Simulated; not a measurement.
# Co3S2Sn2, r2SCAN +U: a self-consistent calculation at fixed positions

Program: an electronic-structure code (development build), plane waves with its own PAW datasets. The cell is strained, with displaced atoms. It was generated, and needn't be a real material.

## Input

Lengths are in Å, energies in eV and positions fractional. Keys for the starting density, mixing and convergence are left out.

```yaml
crystal:
  lattice:
    - [2.643305, 4.88556, 0.068735]
    - [-2.819474, 4.987272, -0.098364]
    - [0.195206, -3.304913, 4.403207]
  atoms:
    - { symbol: Co, position: [0.034719, 0.949551, 0.476778] }
    - { symbol: Co, position: [0.469599, 0.021412, 0.487871] }
    - { symbol: Co, position: [0.984207, 0.48973, 0.480587] }
    - { symbol: S, position: [0.269665, 0.268528, 0.85469] }
    - { symbol: S, position: [0.681549, 0.734771, 0.148177] }
    - { symbol: Sn, position: [0.515457, 0.518756, 0.544668] }
    - { symbol: Sn, position: [0.00198, 0.006944, 0.991196] }
kpoints:
  mp_grid: { grid: [4, 4, 4], shift: [0.5, 0.5, 0.0] }
magnetization:
  spin_polarized: true
scf:
  occupations: { method: fermi_dirac }
hamiltonian:
  pseudopotentials: { kind: paw }
  xc: r2scan
  hubbard:
    projectors: all-electron-ortho-atomic
    sites: [{ species: Co, l: d, u_eff: 3.19 }]
basis:
  ecutwfc: 500
```

## Result

- Free energy: -29280.0476 eV per cell, -4182.8639 eV per atom (its zero depends on the PAW datasets)
- Energy extrapolated to zero smearing: -29280.0238 eV per cell
- Valence electrons: 91
- k-points at the start of the run: 32
- Spin: collinear
- Total spin moment of the cell: about 4.5 μB

Electrons near each atom are the smooth valence density's integral over a sphere (radii in Å: Co 1.39, S 1.32, Sn 1.40). The spheres may overlap, only waves up to 11 Å⁻¹ are summed, and the values aren't ionic charges. The spin moments are the program's own, from other spheres that don't overlap.

| Atom | Electrons | Spin moment, μB |
|---|---|---|
| Co 1 | 16.77 | 1.73 |
| Co 2 | 17.07 | 1.44 |
| Co 3 | 16.66 | 1.66 |
| S 4 | 5.50 | -0.09 |
| S 5 | 5.64 | -0.07 |
| Sn 6 | 12.27 | -0.07 |
| Sn 7 | 12.24 | -0.01 |

Long-wave Fourier components of the smooth valence density, as its integral over the cell times exp(-iG·r), in electrons:

| h k l | d, Å | Re | Im |
|---|---|---|---|
| 1 1 -1 | 4.627 | 12.6 | -1.19 |
| 1 0 0 | 4.500 | 12.3 | -3.98 |
| 0 1 0 | 4.467 | 12.9 | 2.41 |
| 0 0 1 | 4.387 | -38.2 | -1.60 |
| 0 1 -1 | 4.013 | -0.38 | 0.39 |
| 1 1 0 | 3.939 | -1.36 | -5.34 |
| 1 0 -1 | 3.736 | -0.55 | 6.87 |
| 1 2 -1 | 2.863 | 8.23 | -7.44 |
| 2 1 -1 | 2.772 | 7.72 | 2.99 |
| 1 0 1 | 2.762 | 5.09 | -0.59 |
| 1 1 -2 | 2.743 | 4.89 | 1.61 |
| 1 -1 0 | 2.726 | 6.07 | -9.30 |
| 0 1 1 | 2.653 | 6.14 | -5.20 |
| 1 2 -2 | 2.438 | 13.8 | 1.25 |

This state isn't known to be the ground state.
